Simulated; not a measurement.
# Mo, PBE: a self-consistent calculation at fixed positions

Program: an electronic-structure code (development build), plane waves with its own PAW datasets. The cell is a known structure type with other elements put in, at an estimated volume. It was generated, and needn't be a real material.

## Input

Lengths are in Å, energies in eV and positions fractional. Keys for the starting density, mixing and convergence are left out.

```yaml
crystal:
  lattice:
    - [-1.568149, 1.568149, 1.568149]
    - [1.568149, -1.568149, 1.568149]
    - [1.568149, 1.568149, -1.568149]
  atoms:
    - { symbol: Mo, position: [0.0, 0.0, 0.0] }
kpoints:
  mp_grid: { grid: [8, 8, 8], shift: [0.0, 0.0, 0.0] }
magnetization:
  spin_polarized: false
scf:
  occupations: { method: fermi_dirac }
  lower_state_search: "off"
hamiltonian:
  pseudopotentials: { kind: paw }
  xc: pbe
basis:
  ecutwfc: 420
```

## Result

- Free energy: -4956.0054 eV per cell, -4956.0054 eV per atom (its zero depends on the PAW datasets)
- Energy extrapolated to zero smearing: -4955.9919 eV per cell
- Valence electrons: 14
- k-points at the start of the run: 29
- Spin: not polarised

Electrons near each atom are the smooth valence density's integral over a sphere (radii in Å: Mo 1.40). The spheres may overlap, only waves up to 11 Å⁻¹ are summed, and the values aren't ionic charges.

| Atom | Electrons |
|---|---|
| Mo 1 | 12.90 |

Long-wave Fourier components of the smooth valence density, as its integral over the cell times exp(-iG·r), in electrons:

| h k l | d, Å | Re | Im |
|---|---|---|---|
| 1 0 0 | 2.218 | 5.15 | 0.00 |
| 0 0 1 | 2.218 | 5.15 | 0.00 |
| 0 1 0 | 2.218 | 5.15 | 0.00 |
| 0 1 -1 | 2.218 | 5.15 | 0.00 |
| 1 0 -1 | 2.218 | 5.15 | 0.00 |
| 1 -1 0 | 2.218 | 5.15 | 0.00 |
| 1 1 -1 | 1.568 | 2.47 | 0.00 |
| 1 -1 1 | 1.568 | 2.47 | 0.00 |
| 1 -1 -1 | 1.568 | 2.47 | 0.00 |
| 1 1 0 | 1.280 | 1.27 | 0.00 |
| 0 1 -2 | 1.280 | 1.27 | 0.00 |
| 0 2 -1 | 1.280 | 1.27 | 0.00 |
| 1 0 1 | 1.280 | 1.27 | 0.00 |
| 1 1 -2 | 1.280 | 1.27 | 0.00 |

This state isn't known to be the ground state.
